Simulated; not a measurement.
# P4Nd3Rh7, r2SCAN: a self-consistent calculation at fixed positions

Program: an electronic-structure code (development build), plane waves with its own PAW datasets. The cell is a known structure type with other elements put in, at an estimated volume. It was generated, and needn't be a real material.

## Input

Lengths are in Å, energies in eV and positions fractional. Keys for the starting density, mixing and convergence are left out.

```yaml
crystal:
  lattice:
    - [0.0, 4.059537, 0.0]
    - [7.772977, -2.029768, 0.0]
    - [-1.695597, 2.029768, -7.618454]
  atoms:
    - { symbol: P, position: [0.3629, 0.1342, 0.4084] }
    - { symbol: P, position: [0.6371, 0.8658, 0.5916] }
    - { symbol: Nd, position: [0.174, 0.6627, 0.3147] }
    - { symbol: Nd, position: [0.826, 0.3373, 0.6853] }
    - { symbol: Nd, position: [0.5, 0.0, 0.0] }
    - { symbol: Rh, position: [0.1703, 0.0656, 0.725] }
    - { symbol: Rh, position: [0.8297, 0.9344, 0.275] }
    - { symbol: Rh, position: [0.37658, 0.60016, 0.847] }
    - { symbol: Rh, position: [0.62342, 0.39984, 0.153] }
    - { symbol: Rh, position: [0.01363, 0.70966, 0.6824] }
    - { symbol: Rh, position: [0.98637, 0.29034, 0.3176] }
    - { symbol: Rh, position: [0.5, 0.5, 0.5] }
    - { symbol: P, position: [0.1714, 0.3171, 0.9743] }
    - { symbol: P, position: [0.8286, 0.6829, 0.0257] }
kpoints:
  mp_grid: { grid: [5, 3, 3], shift: [0.0, 0.0, 0.5] }
magnetization:
  spin_polarized: false
scf:
  occupations: { method: methfessel_paxton, width: 0.02 }
hamiltonian:
  pseudopotentials: { kind: paw }
  xc: r2scan
basis:
  ecutwfc: 500
```

## Result

- Free energy: -69983.0723 eV per cell, -4998.7909 eV per atom (its zero depends on the PAW datasets)
- Energy extrapolated to zero smearing: -69983.0720 eV per cell
- Valence electrons: 181
- k-points at the start of the run: 23
- Spin: not polarised

Electrons near each atom are the smooth valence density's integral over a sphere (radii in Å: P 1.39, Nd 1.40, Rh 1.40). The spheres may overlap, only waves up to 11 Å⁻¹ are summed, and the values aren't ionic charges.

| Atom | Electrons |
|---|---|
| P 1 | 4.58 |
| P 2 | 4.58 |
| Nd 3 | 11.67 |
| Nd 4 | 11.67 |
| Nd 5 | 11.51 |
| Rh 6 | 16.36 |
| Rh 7 | 16.36 |
| Rh 8 | 16.47 |
| Rh 9 | 16.47 |
| Rh 10 | 16.45 |
| Rh 11 | 16.45 |
| Rh 12 | 16.40 |
| P 13 | 4.71 |
| P 14 | 4.71 |

Long-wave Fourier components of the smooth valence density, as its integral over the cell times exp(-iG·r), in electrons:

| h k l | d, Å | Re | Im |
|---|---|---|---|
| 0 0 1 | 7.619 | -11.8 | 0.00 |
| 0 1 0 | 7.587 | -18.6 | 0.00 |
| 0 1 -1 | 6.076 | 21.9 | 0.00 |
| 0 1 1 | 4.873 | -5.47 | 0.00 |
| 1 -1 1 | 3.850 | 5.16 | 0.00 |
| 1 0 0 | 3.850 | 5.16 | 0.00 |
| 0 0 2 | 3.809 | -32.9 | 0.00 |
| 0 2 0 | 3.794 | 12.2 | 0.00 |
| 1 0 1 | 3.747 | 7.21 | 0.00 |
| 1 -1 0 | 3.747 | 7.20 | 0.00 |
| 0 1 -2 | 3.746 | -5.67 | 0.00 |
| 0 2 -1 | 3.735 | -25.2 | 0.00 |
| 1 -1 2 | 3.192 | -36.2 | 0.00 |
| 1 0 -1 | 3.192 | -36.2 | 0.00 |

This state isn't known to be the ground state.
